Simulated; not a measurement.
# I2Li2O4H7, PBE: a self-consistent calculation at fixed positions

Program: an electronic-structure code (development build), plane waves with its own PAW datasets. The cell is a crystal's, with a point defect. It was generated, and needn't be a real material.

## Input

Lengths are in Å, energies in eV and positions fractional. Keys for the starting density, mixing and convergence are left out.

```yaml
crystal:
  lattice:
    - [5.601026, -0.003472, -0.012114]
    - [2.739178, 6.455464, -0.027027]
    - [1.138661, 3.145559, 6.28053]
  atoms:
    - { symbol: I, position: [0.251567, 0.130924, 0.222773] }
    - { symbol: I, position: [0.747613, 0.869076, 0.77515] }
    - { symbol: Li, position: [0.297289, 0.405166, 0.481035] }
    - { symbol: Li, position: [0.70759, 0.587867, 0.523631] }
    - { symbol: O, position: [0.9857, 0.705423, 0.307905] }
    - { symbol: O, position: [0.012548, 0.291101, 0.691939] }
    - { symbol: O, position: [0.602432, 0.485444, 0.304445] }
    - { symbol: O, position: [0.392682, 0.516763, 0.693675] }
    - { symbol: H, position: [0.979465, 0.711428, 0.167547] }
    - { symbol: H, position: [0.02359, 0.286574, 0.8324] }
    - { symbol: H, position: [0.069757, 0.814409, 0.287571] }
    - { symbol: H, position: [0.92817, 0.184386, 0.713183] }
    - { symbol: H, position: [0.4334, 0.369924, 0.829264] }
    - { symbol: H, position: [0.728022, 0.362057, 0.262768] }
    - { symbol: H, position: [0.27308, 0.635284, 0.735638] }
kpoints:
  mp_grid: { grid: [4, 3, 3], shift: [0.0, 0.0, 0.5] }
magnetization:
  spin_polarized: false
scf:
  occupations: { method: fermi_dirac, width: 0.051 }
  lower_state_search: "off"
hamiltonian:
  pseudopotentials: { kind: paw }
  xc: pbe
total_charge: -2
basis:
  ecutwfc: 420
```

## Result

- Free energy: -17814.5073 eV per cell, -1187.6338 eV per atom (its zero depends on the PAW datasets)
- Energy extrapolated to zero smearing: -17814.4957 eV per cell
- Valence electrons: 73
- k-points at the start of the run: 19
- Spin: not polarised

Electrons near each atom are the smooth valence density's integral over a sphere (radii in Å: I 1.40, Li 1.40, O 0.95, H 0.66). The spheres may overlap, only waves up to 11 Å⁻¹ are summed, and the values aren't ionic charges.

| Atom | Electrons |
|---|---|
| I 1 | 15.20 |
| I 2 | 15.20 |
| Li 3 | 2.98 |
| Li 4 | 2.98 |
| O 5 | 6.00 |
| O 6 | 6.01 |
| O 7 | 5.76 |
| O 8 | 5.99 |
| H 9 | 1.00 |
| H 10 | 0.98 |
| H 11 | 0.99 |
| H 12 | 1.03 |
| H 13 | 0.97 |
| H 14 | 0.96 |
| H 15 | 1.02 |

Long-wave Fourier components of the smooth valence density, as its integral over the cell times exp(-iG·r), in electrons:

| h k l | d, Å | Re | Im |
|---|---|---|---|
| 0 0 1 | 6.293 | -7.31 | 0.62 |
| 0 1 0 | 5.783 | 0.14 | -0.67 |
| 0 1 1 | 5.707 | 1.36 | -0.48 |
| 1 0 0 | 5.155 | 2.30 | -0.15 |
| 1 1 0 | 4.810 | -13.9 | 0.51 |
| 1 1 1 | 4.670 | -16.9 | 0.21 |
| 1 0 -1 | 4.047 | 17.6 | 0.03 |
| 1 0 1 | 3.932 | -16.7 | -0.57 |
| 0 1 -1 | 3.545 | 17.4 | -0.10 |
| 0 1 2 | 3.492 | -17.3 | -0.48 |
| 1 2 1 | 3.394 | 0.03 | 0.06 |
| 1 -1 -1 | 3.318 | 30.5 | -0.38 |
| 1 1 -1 | 3.313 | 6.42 | 0.00 |
| 1 -1 0 | 3.300 | 23.7 | -0.20 |

This state isn't known to be the ground state.
